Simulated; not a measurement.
# Au2Si2Ce, PBE: a self-consistent calculation at fixed positions

Program: an electronic-structure code (development build), plane waves with its own PAW datasets. The cell matches entry 1510380 of the Crystallography Open Database, at 1.018 times its volume per atom.

## Input

Lengths are in Å, energies in eV and positions fractional. Keys for the starting density, mixing and convergence are left out.

```yaml
crystal:
  lattice:
    - [0.0, 4.32578, 0.0]
    - [4.32578, 0.0, 0.0]
    - [2.16289, 2.16289, -5.135814]
  atoms:
    - { symbol: Au, position: [0.75, 0.25, 0.5] }
    - { symbol: Au, position: [0.25, 0.75, 0.5] }
    - { symbol: Si, position: [0.3877, 0.3877, 0.2246] }
    - { symbol: Si, position: [0.6123, 0.6123, 0.7754] }
    - { symbol: Ce, position: [0.0, 0.0, 0.0] }
kpoints:
  mp_grid: { grid: [5, 5, 4], shift: [0.5, 0.5, 0.5] }
magnetization:
  spin_polarized: false
scf:
  occupations: { method: fermi_dirac }
  lower_state_search: "off"
hamiltonian:
  pseudopotentials: { kind: paw }
  xc: pbe
basis:
  ecutwfc: 420
```

## Result

- Free energy: -34148.9097 eV per cell, -6829.7819 eV per atom (its zero depends on the PAW datasets)
- Energy extrapolated to zero smearing: -34148.7949 eV per cell
- Valence electrons: 58
- k-points at the start of the run: 30
- Spin: not polarised

Electrons near each atom are the smooth valence density's integral over a sphere (radii in Å: Au 1.40, Si 1.40, Ce 1.40). The spheres may overlap, only waves up to 11 Å⁻¹ are summed, and the values aren't ionic charges.

| Atom | Electrons |
|---|---|
| Au 1 | 18.00 |
| Au 2 | 18.00 |
| Si 3 | 3.56 |
| Si 4 | 3.56 |
| Ce 5 | 9.29 |

Long-wave Fourier components of the smooth valence density, as its integral over the cell times exp(-iG·r), in electrons:

| h k l | d, Å | Re | Im |
|---|---|---|---|
| 0 0 1 | 5.136 | -22.6 | 0.00 |
| 0 1 0 | 3.987 | 3.71 | 0.00 |
| 0 1 1 | 3.987 | 3.71 | 0.00 |
| 1 0 0 | 3.987 | 3.71 | 0.00 |
| 1 0 1 | 3.987 | 3.71 | 0.00 |
| 1 1 1 | 3.059 | -16.9 | 0.00 |
| 1 -1 0 | 3.059 | -16.9 | 0.00 |
| 0 1 2 | 2.685 | 4.37 | 0.00 |
| 0 1 -1 | 2.685 | 4.37 | 0.00 |
| 1 0 2 | 2.685 | 4.37 | 0.00 |
| 1 0 -1 | 2.685 | 4.37 | 0.00 |
| 1 1 0 | 2.628 | 24.3 | 0.00 |
| 1 1 2 | 2.628 | 24.3 | 0.00 |
| 1 -1 1 | 2.628 | 24.3 | 0.00 |

This state isn't known to be the ground state.
